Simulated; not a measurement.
# Ni2Na2F6, r2SCAN: a self-consistent calculation at fixed positions

Program: an electronic-structure code (development build), plane waves with its own PAW datasets. The cell is a slab in vacuum. It was generated, and needn't be a real material.

## Input

Lengths are in Å, energies in eV and positions fractional. Keys for the starting density, mixing and convergence are left out.

```yaml
crystal:
  lattice:
    - [16.126373, 0.0, 0.0]
    - [0.488975, -3.031818, 0.0]
    - [0.0, 0.0, 12.294612]
  atoms:
    - { symbol: Ni, position: [0.14647, 0.970261, 0.075015], spin: 2.0 }
    - { symbol: Ni, position: [0.397479, 0.720235, 0.181414], spin: -2.0 }
    - { symbol: Na, position: [0.56213, 0.245157, 0.024018] }
    - { symbol: Na, position: [0.747883, 0.588051, 0.097725] }
    - { symbol: F, position: [0.523553, 0.850278, 0.15207] }
    - { symbol: F, position: [0.258031, 0.868662, 0.176275] }
    - { symbol: F, position: [0.111897, 0.399705, 0.175846] }
    - { symbol: F, position: [0.391519, 0.282931, 0.052669] }
    - { symbol: F, position: [0.665925, 0.196116, 0.175704] }
    - { symbol: F, position: [0.929678, 0.562351, 0.066449] }
kpoints:
  mp_grid: { grid: [2, 6, 1], shift: [0.5, 0.0, 0.0] }
magnetization:
  spin_polarized: true
scf:
  occupations: { method: fermi_dirac }
hamiltonian:
  pseudopotentials: { kind: paw }
  xc: r2scan
basis:
  ecutwfc: 500
```

## Result

- Free energy: -19521.2419 eV per cell, -1952.1242 eV per atom (its zero depends on the PAW datasets)
- Energy extrapolated to zero smearing: -19521.1805 eV per cell
- Valence electrons: 96
- k-points at the start of the run: 6
- Spin: collinear
- Total spin moment of the cell: about 0.3 μB

Electrons near each atom are the smooth valence density's integral over a sphere (radii in Å: Ni 1.38, Na 1.40, F 0.96). The spheres may overlap, only waves up to 11 Å⁻¹ are summed, and the values aren't ionic charges. The spin moments are the program's own, from other spheres that don't overlap.

| Atom | Electrons | Spin moment, μB |
|---|---|---|
| Ni 1 | 17.04 | 1.42 |
| Ni 2 | 16.72 | -1.58 |
| Na 3 | 8.26 | 0.00 |
| Na 4 | 8.28 | 0.00 |
| F 5 | 6.67 | -0.03 |
| F 6 | 6.64 | 0.03 |
| F 7 | 6.66 | 0.12 |
| F 8 | 6.65 | -0.12 |
| F 9 | 6.67 | 0.00 |
| F 10 | 6.50 | 0.44 |

Long-wave Fourier components of the smooth valence density, as the integral over the cell of the density times exp(-iG·r), in electrons:

| h k l | d, Å | Re | Im |
|---|---|---|---|
| 1 0 0 | 15.921 | -16.1 | -18.4 |
| 0 0 1 | 12.295 | 64.8 | -60.1 |
| 1 0 1 | 9.731 | -21.3 | 2.93 |
| 1 0 -1 | 9.731 | 7.26 | -22.4 |
| 2 0 0 | 7.960 | 1.15 | -8.08 |
| 2 0 1 | 6.682 | 0.00 | -6.23 |
| 2 0 -1 | 6.682 | 4.44 | -10.6 |
| 0 0 2 | 6.147 | 4.59 | -67.8 |
| 1 0 2 | 5.735 | -4.54 | 13.9 |
| 1 0 -2 | 5.735 | 21.4 | -2.78 |
| 3 0 0 | 5.307 | -8.69 | -16.7 |
| 3 0 1 | 4.872 | -25.5 | -6.94 |
| 3 0 -1 | 4.872 | 4.76 | -9.37 |
| 2 0 2 | 4.865 | -1.69 | -4.78 |

This state isn't known to be the ground state.
